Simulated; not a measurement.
# Cu5Zr, LDA: a self-consistent calculation at fixed positions

Program: an electronic-structure code (development build), plane waves with its own PAW datasets. The cell is strained, with displaced atoms. It was generated, and needn't be a real material.

## Input

Lengths are in Å, energies in eV and positions fractional. Keys for the starting density, mixing and convergence are left out.

```yaml
crystal:
  lattice:
    - [-0.014881, 3.526146, 3.542722]
    - [3.520296, -0.010131, 3.537973]
    - [3.497906, 3.499007, 0.012259]
  atoms:
    - { symbol: Cu, position: [0.204271, 0.274737, 0.238901] }
    - { symbol: Cu, position: [0.558643, 0.660972, 0.683828] }
    - { symbol: Cu, position: [0.144833, 0.671376, 0.525188] }
    - { symbol: Cu, position: [0.659953, 0.707792, 0.061682] }
    - { symbol: Cu, position: [0.605578, 0.114458, 0.626755] }
    - { symbol: Zr, position: [0.981523, 0.032433, 0.931572] }
kpoints:
  mp_grid: { grid: [5, 5, 5], shift: [0.5, 0.5, 0.5] }
magnetization:
  spin_polarized: false
scf:
  occupations: { method: gaussian, width: 0.0703 }
  lower_state_search: "off"
hamiltonian:
  pseudopotentials: { kind: paw }
  xc: lda
basis:
  ecutwfc: 420
```

## Result

- Free energy: -36854.9525 eV per cell, -6142.4921 eV per atom (its zero depends on the PAW datasets)
- Energy extrapolated to zero smearing: -36854.9480 eV per cell
- Valence electrons: 107
- k-points at the start of the run: 63
- Spin: not polarised

Electrons near each atom are the smooth valence density's integral over a sphere (radii in Å: Cu 1.40, Zr 1.40). The spheres may overlap, only waves up to 11 Å⁻¹ are summed, and the values aren't ionic charges.

| Atom | Electrons |
|---|---|
| Cu 1 | 18.35 |
| Cu 2 | 18.82 |
| Cu 3 | 18.71 |
| Cu 4 | 18.95 |
| Cu 5 | 18.91 |
| Zr 6 | 10.02 |

Long-wave Fourier components of the smooth valence density, as its integral over the cell times exp(-iG·r), in electrons:

| h k l | d, Å | Re | Im |
|---|---|---|---|
| 1 0 0 | 4.086 | -14.3 | 2.04 |
| 0 1 0 | 4.079 | -3.19 | 15.5 |
| 1 1 1 | 4.063 | -15.4 | -6.11 |
| 0 0 1 | 4.044 | -10.7 | 9.99 |
| 1 1 0 | 3.534 | -12.7 | 0.11 |
| 1 0 1 | 3.518 | -16.5 | -3.90 |
| 0 1 1 | 3.516 | -11.3 | 6.36 |
| 1 -1 0 | 2.500 | 13.3 | 16.0 |
| 2 1 1 | 2.499 | 13.5 | 0.81 |
| 1 2 1 | 2.495 | 14.5 | -7.83 |
| 1 0 -1 | 2.490 | 19.2 | 29.2 |
| 0 1 -1 | 2.487 | 16.5 | -4.79 |
| 1 1 2 | 2.474 | 13.3 | 24.7 |
| 2 1 0 | 2.133 | 18.6 | 12.9 |

This state isn't known to be the ground state.
